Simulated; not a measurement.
# BaF7PB2, a composed functional: a self-consistent calculation at fixed positions

Program: an electronic-structure code (development build), plane waves with its own PAW datasets. The cell is a crystal's, with a point defect. It was generated, and needn't be a real material.

## Input

Lengths are in Å, energies in eV and positions fractional. Keys for the starting density, mixing and convergence are left out.

```yaml
crystal:
  lattice:
    - [-0.154073, 5.259829, -0.042043]
    - [6.621437, -2.822188, 0.007969]
    - [1.863725, -0.017415, -4.502877]
  atoms:
    - { symbol: Ba, position: [0.011561, 0.000449, 0.995797] }
    - { symbol: F, position: [0.605467, 0.199099, 0.078602] }
    - { symbol: F, position: [0.41479, 0.809116, 0.937424] }
    - { symbol: F, position: [0.759875, 0.533816, 0.151842] }
    - { symbol: F, position: [0.240003, 0.461548, 0.84916] }
    - { symbol: F, position: [0.381102, 0.22175, 0.474706] }
    - { symbol: P, position: [0.148521, 0.766594, 0.542546] }
    - { symbol: F, position: [0.605309, 0.770047, 0.528194] }
    - { symbol: F, position: [0.842431, 0.239843, 0.451742] }
    - { symbol: B, position: [0.676872, 0.310418, 0.281883] }
    - { symbol: B, position: [0.356686, 0.692591, 0.689849] }
kpoints:
  mp_grid: { grid: [4, 3, 4], shift: [0.5, 0.0, 0.0] }
magnetization:
  spin_polarized: false
scf:
  occupations: { method: fermi_dirac }
  lower_state_search: "off"
hamiltonian:
  pseudopotentials: { kind: paw }
  xc: { exchange: { slater: 0.57, b88: 0.43 }, correlation: lyp }
basis:
  ecutwfc: 420
```

## Result

- Free energy: -12433.0694 eV per cell, -1130.2790 eV per atom (its zero depends on the PAW datasets)
- Energy extrapolated to zero smearing: -12432.9609 eV per cell
- Valence electrons: 70
- k-points at the start of the run: 24
- Spin: not polarised

Electrons near each atom are the smooth valence density's integral over a sphere (radii in Å: Ba 1.40, F 0.96, P 1.39, B 1.15). The spheres may overlap, only waves up to 11 Å⁻¹ are summed, and the values aren't ionic charges.

| Atom | Electrons |
|---|---|
| Ba 1 | 7.30 |
| F 2 | 6.78 |
| F 3 | 6.67 |
| F 4 | 6.82 |
| F 5 | 6.79 |
| F 6 | 6.72 |
| P 7 | 4.96 |
| F 8 | 6.86 |
| F 9 | 6.85 |
| B 10 | 5.83 |
| B 11 | 5.72 |

Long-wave Fourier components of the smooth valence density, as its integral over the cell times exp(-iG·r), in electrons:

| h k l | d, Å | Re | Im |
|---|---|---|---|
| 0 1 0 | 6.034 | -0.02 | -2.90 |
| 1 -1 0 | 4.926 | -5.31 | 1.82 |
| 1 0 0 | 4.713 | -9.95 | 2.44 |
| 0 1 1 | 4.538 | -10.5 | 2.77 |
| 0 0 1 | 4.499 | 1.89 | -1.38 |
| 1 -1 -1 | 3.584 | 12.4 | -3.82 |
| 1 0 1 | 3.561 | 16.3 | -2.71 |
| 1 -2 0 | 3.291 | 10.4 | -3.30 |
| 1 -2 -1 | 3.152 | -4.10 | 2.14 |
| 0 2 1 | 3.122 | 13.6 | 3.09 |
| 1 -1 1 | 3.110 | -16.9 | -0.28 |
| 1 1 0 | 3.104 | 3.87 | -3.07 |
| 0 1 -1 | 3.083 | 7.27 | 3.13 |
| 1 1 1 | 3.025 | 1.98 | 0.09 |

This state isn't known to be the ground state.
